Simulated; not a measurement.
# HfPt, a composed functional: a self-consistent calculation at fixed positions

Program: an electronic-structure code (development build), plane waves with its own PAW datasets. The cell matches entry 1522741 of the Crystallography Open Database, at 1.037 times its volume per atom.

## Input

Lengths are in Å, energies in eV and positions fractional. Keys for the starting density, mixing and convergence are left out.

```yaml
crystal:
  lattice:
    - [3.269559, 0.0, 0.0]
    - [0.0, 3.269559, 0.0]
    - [0.0, 0.0, 3.269559]
  atoms:
    - { symbol: Hf, position: [0.0, 0.0, 0.0] }
    - { symbol: Pt, position: [0.5, 0.5, 0.5] }
kpoints:
  mp_grid: { grid: [6, 6, 6], shift: [0.0, 0.0, 0.0] }
magnetization:
  spin_polarized: false
scf:
  occupations: { method: fermi_dirac, width: 0.1312 }
  lower_state_search: "off"
hamiltonian:
  pseudopotentials: { kind: paw }
  xc: { exchange: r2scan, correlation: pbe }
basis:
  ecutwfc: 500
```

## Result

- Free energy: -28267.6019 eV per cell, -14133.8010 eV per atom (its zero depends on the PAW datasets)
- Energy extrapolated to zero smearing: -28267.5442 eV per cell
- Valence electrons: 44
- k-points at the start of the run: 20
- Spin: not polarised

Electrons near each atom are the smooth valence density's integral over a sphere (radii in Å: Hf 1.40, Pt 1.40). The spheres may overlap, only waves up to 11 Å⁻¹ are summed, and the values aren't ionic charges.

| Atom | Electrons |
|---|---|
| Hf 1 | 24.04 |
| Pt 2 | 17.25 |

Long-wave Fourier components of the smooth valence density, as its integral over the cell times exp(-iG·r), in electrons:

| h k l | d, Å | Re | Im |
|---|---|---|---|
| 0 0 1 | 3.270 | 6.56 | 0.00 |
| 0 1 0 | 3.270 | 6.56 | 0.00 |
| 1 0 0 | 3.270 | 6.56 | 0.00 |
| 0 1 1 | 2.312 | 22.1 | 0.00 |
| 0 1 -1 | 2.312 | 22.1 | 0.00 |
| 1 0 1 | 2.312 | 22.1 | 0.00 |
| 1 0 -1 | 2.312 | 22.1 | 0.00 |
| 1 1 0 | 2.312 | 22.1 | 0.00 |
| 1 -1 0 | 2.312 | 22.1 | 0.00 |
| 1 1 1 | 1.888 | 5.70 | 0.00 |
| 1 1 -1 | 1.888 | 5.70 | 0.00 |
| 1 -1 1 | 1.888 | 5.70 | 0.00 |
| 1 -1 -1 | 1.888 | 5.70 | 0.00 |
| 0 0 2 | 1.635 | 13.3 | 0.00 |

This state isn't known to be the ground state.
